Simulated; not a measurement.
# CaAu2Ge7CrCo, r2SCAN: a self-consistent calculation at fixed positions

Program: an electronic-structure code (development build), plane waves with its own PAW datasets. The cell is a stack of two films. It was generated, and needn't be a real material.

## Input

Lengths are in Å, energies in eV and positions fractional. Keys for the starting density, mixing and convergence are left out.

```yaml
crystal:
  lattice:
    - [4.253224, -0.039914, 0.007106]
    - [-0.039914, 4.391516, 0.027412]
    - [0.020496, 0.079062, 12.491885]
  atoms:
    - { symbol: Ca, position: [0.437077, 0.783683, 0.165819] }
    - { symbol: Au, position: [0.408559, 0.28389, 0.402865] }
    - { symbol: Au, position: [0.934175, 0.782194, 0.397846] }
    - { symbol: Ge, position: [0.913217, 0.26393, 0.278728] }
    - { symbol: Ge, position: [0.964574, 0.285879, 0.054728] }
    - { symbol: Cr, position: [0.904979, 0.187199, 0.585366] }
    - { symbol: Co, position: [0.898543, 0.182534, 0.82326] }
    - { symbol: Ge, position: [0.384986, 0.71578, 0.574469] }
    - { symbol: Ge, position: [0.39382, 0.164091, 0.717158] }
    - { symbol: Ge, position: [0.908284, 0.718334, 0.711222] }
    - { symbol: Ge, position: [0.378012, 0.176964, 0.901769] }
    - { symbol: Ge, position: [0.911422, 0.655122, 0.909063] }
kpoints:
  mp_grid: { grid: [4, 4, 2], shift: [0.0, 0.5, 0.5] }
magnetization:
  spin_polarized: false
scf:
  occupations: { method: cold, width: 0.0985 }
  lower_state_search: "off"
hamiltonian:
  pseudopotentials: { kind: paw }
  xc: r2scan
basis:
  ecutwfc: 500
```

## Result

- Free energy: -66779.1215 eV per cell, -5564.9268 eV per atom (its zero depends on the PAW datasets)
- Energy extrapolated to zero smearing: -66779.1222 eV per cell
- Valence electrons: 177
- k-points at the start of the run: 16
- Spin: not polarised

Electrons near each atom are the smooth valence density's integral over a sphere (radii in Å: Ca 1.40, Au 1.40, Ge 1.40, Cr 1.40, Co 1.39). The spheres may overlap, only waves up to 11 Å⁻¹ are summed, and the values aren't ionic charges.

| Atom | Electrons |
|---|---|
| Ca 1 | 8.28 |
| Au 2 | 17.82 |
| Au 3 | 17.83 |
| Ge 4 | 12.97 |
| Ge 5 | 12.88 |
| Cr 6 | 13.01 |
| Co 7 | 17.18 |
| Ge 8 | 12.81 |
| Ge 9 | 13.19 |
| Ge 10 | 13.08 |
| Ge 11 | 13.17 |
| Ge 12 | 13.06 |

Long-wave Fourier components of the smooth valence density, as its integral over the cell times exp(-iG·r), in electrons:

| h k l | d, Å | Re | Im |
|---|---|---|---|
| 0 0 1 | 12.491 | -14.7 | 22.0 |
| 0 0 2 | 6.245 | -4.93 | 25.0 |
| 0 1 0 | 4.391 | 8.07 | -27.7 |
| 1 0 0 | 4.253 | 30.0 | 8.36 |
| 0 0 3 | 4.164 | 7.36 | -3.98 |
| 0 1 1 | 4.159 | 1.03 | -2.66 |
| 0 1 -1 | 4.126 | -5.20 | -22.6 |
| 1 0 1 | 4.030 | 8.32 | 8.96 |
| 1 0 -1 | 4.021 | 12.5 | 1.82 |
| 0 1 2 | 3.613 | 5.59 | 7.46 |
| 0 1 -2 | 3.571 | -22.9 | 6.37 |
| 1 0 2 | 3.521 | -10.3 | 1.93 |
| 1 0 -2 | 3.510 | 1.56 | -19.1 |
| 0 0 4 | 3.123 | -26.7 | 2.22 |

This state isn't known to be the ground state.
